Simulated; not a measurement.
# Re2Fe2O6, PBE +U: a self-consistent calculation at fixed positions

Program: an electronic-structure code (development build), plane waves with its own PAW datasets. The cell is a known structure type with other elements put in, at an estimated volume. It was generated, and needn't be a real material.

## Input

Lengths are in Å, energies in eV and positions fractional. Keys for the starting density, mixing and convergence are left out.

```yaml
crystal:
  lattice:
    - [5.00832992, 0.0, 0.0]
    - [-2.50416496, 4.33734773, 0.0]
    - [-2.50416496, 1.44578258, 4.15368442]
  atoms:
    - { symbol: Re, position: [0.0, 0.0, 0.0], spin: 2.0 }
    - { symbol: Re, position: [0.5, 0.5, 0.5], spin: -2.0 }
    - { symbol: Fe, position: [0.22067, 0.77933, 0.66201], spin: 4.0 }
    - { symbol: Fe, position: [0.72067, 0.27933, 0.16201], spin: -4.0 }
    - { symbol: O, position: [0.40026, 0.06504, 0.85768] }
    - { symbol: O, position: [0.93496, 0.47754, 0.85768] }
    - { symbol: O, position: [0.52246, 0.59974, 0.85768] }
    - { symbol: O, position: [0.43496, 0.09974, 0.35768] }
    - { symbol: O, position: [0.02246, 0.56504, 0.35768] }
    - { symbol: O, position: [0.90026, 0.97754, 0.35768] }
kpoints:
  mp_grid: { grid: [5, 5, 4], shift: [0.5, 0.5, 0.5] }
magnetization:
  spin_polarized: true
scf:
  occupations: { method: gaussian, width: 0.0386 }
hamiltonian:
  pseudopotentials: { kind: paw }
  xc: pbe
  hubbard:
    projectors: all-electron-ortho-atomic
    sites: [{ species: Fe, l: d, u: 4.4, j: 0.77 }]
basis:
  ecutwfc: 420
```

## Result

- Free energy: -34085.0144 eV per cell, -3408.5014 eV per atom (its zero depends on the PAW datasets)
- Energy extrapolated to zero smearing: -34085.0144 eV per cell
- Valence electrons: 98
- k-points at the start of the run: 50
- Spin: collinear
- Total spin moment of the cell: about 0.0 μB

Electrons near each atom are the smooth valence density's integral over a sphere (radii in Å: Re 1.40, Fe 1.40, O 0.95). The spheres may overlap, only waves up to 11 Å⁻¹ are summed, and the values aren't ionic charges. The spin moments are the program's own, from other spheres that don't overlap.

| Atom | Electrons | Spin moment, μB |
|---|---|---|
| Re 1 | 13.65 | 1.05 |
| Re 2 | 13.65 | -1.05 |
| Fe 3 | 18.45 | 0.05 |
| Fe 4 | 18.45 | -0.05 |
| O 5 | 5.85 | 0.01 |
| O 6 | 5.85 | 0.01 |
| O 7 | 5.85 | 0.01 |
| O 8 | 5.85 | -0.01 |
| O 9 | 5.85 | -0.01 |
| O 10 | 5.85 | -0.01 |

Long-wave Fourier components of the smooth valence density, as its integral over the cell times exp(-iG·r), in electrons:

| h k l | d, Å | Re | Im |
|---|---|---|---|
| 0 1 1 | 3.560 | -9.97 | -15.4 |
| 1 0 -1 | 3.560 | -9.97 | 15.4 |
| 1 -1 0 | 3.560 | -9.97 | -15.4 |
| 0 1 -1 | 2.530 | 24.6 | -8.04 |
| 1 0 1 | 2.530 | 24.6 | 8.04 |
| 1 -1 -2 | 2.530 | 24.6 | -8.04 |
| 1 1 0 | 2.504 | 25.0 | 0.00 |
| 1 -2 -1 | 2.504 | 25.0 | 0.00 |
| 2 -1 -1 | 2.504 | 25.0 | 0.00 |
| 1 1 1 | 2.145 | 7.36 | -5.91 |
| 1 1 -1 | 2.145 | -7.36 | -5.91 |
| 1 -2 0 | 2.145 | 7.36 | -5.91 |
| 1 -2 -2 | 2.145 | -7.36 | -5.91 |
| 2 -1 0 | 2.145 | -7.36 | 5.91 |

This state isn't known to be the ground state.
